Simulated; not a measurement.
# NiO2Ag2, B3LYP: a self-consistent calculation at fixed positions

Program: an electronic-structure code (development build), plane waves with its own PAW datasets. The cell is strained, with displaced atoms. It was generated, and needn't be a real material.

## Input

Lengths are in Å, energies in eV and positions fractional. Keys for the starting density, mixing and convergence are left out.

```yaml
crystal:
  lattice:
    - [-0.060783, 2.846378, -0.040506]
    - [2.487107, -1.475829, 0.021454]
    - [-0.853109, 1.55233, -7.981224]
  atoms:
    - { symbol: Ni, position: [0.006367, 0.004688, 0.998807] }
    - { symbol: O, position: [0.387147, 0.655231, 0.873381] }
    - { symbol: O, position: [0.601363, 0.345025, 0.125776] }
    - { symbol: Ag, position: [0.800501, 0.217194, 0.63862] }
    - { symbol: Ag, position: [0.211817, 0.78794, 0.362591] }
kpoints:
  mp_grid: { grid: [5, 5, 1], shift: [0, 0, 0] }
magnetization:
  spin_polarized: false
scf:
  occupations: { method: fermi_dirac }
hamiltonian:
  pseudopotentials: { kind: paw }
  xc: b3lyp
basis:
  ecutwfc: 420
```

## Result

The hybrid ran on the mesh above. Its free energy and density were then corrected to a 7×7×3 mesh, by adding the change that a BLYP run showed between the two meshes.

- Free energy: -22188.6510 eV per cell, -4437.7302 eV per atom (its zero depends on the PAW datasets)
- Valence electrons: 68
- k-points at the start of the run: 13
- Spin: not polarised

Electrons near each atom are the smooth valence density's integral over a sphere (radii in Å: Ni 1.38, O 0.95, Ag 1.40). The spheres may overlap, only waves up to 11 Å⁻¹ are summed, and the values aren't ionic charges.

| Atom | Electrons |
|---|---|
| Ni 1 | 18.71 |
| O 2 | 5.72 |
| O 3 | 5.71 |
| Ag 4 | 18.18 |
| Ag 5 | 18.17 |

Long-wave Fourier components of the smooth valence density, as the integral over the cell of the density times exp(-iG·r), in electrons:

| h k l | d, Å | Re | Im |
|---|---|---|---|
| 0 0 1 | 7.958 | 2.16 | 0.24 |
| 0 0 2 | 3.979 | 10.1 | 0.26 |
| 0 0 3 | 2.653 | 26.3 | 0.01 |
| 1 -1 1 | 2.500 | 10.7 | -0.39 |
| 0 1 0 | 2.442 | 12.5 | -0.43 |
| 1 -1 0 | 2.442 | -7.12 | 0.28 |
| 0 1 -1 | 2.405 | -5.16 | -0.21 |
| 1 0 0 | 2.398 | 11.8 | -0.91 |
| 1 0 1 | 2.379 | -7.73 | 0.39 |
| 1 -1 2 | 2.333 | 16.9 | -0.63 |
| 0 1 1 | 2.270 | 16.4 | -0.50 |
| 1 0 -1 | 2.221 | 15.1 | -1.14 |
| 1 -1 -1 | 2.198 | 33.5 | -0.38 |
| 0 1 -2 | 2.183 | 34.2 | -0.68 |

This state isn't known to be the ground state. Spin polarisation was switched off, and a magnetic state may lie much lower.
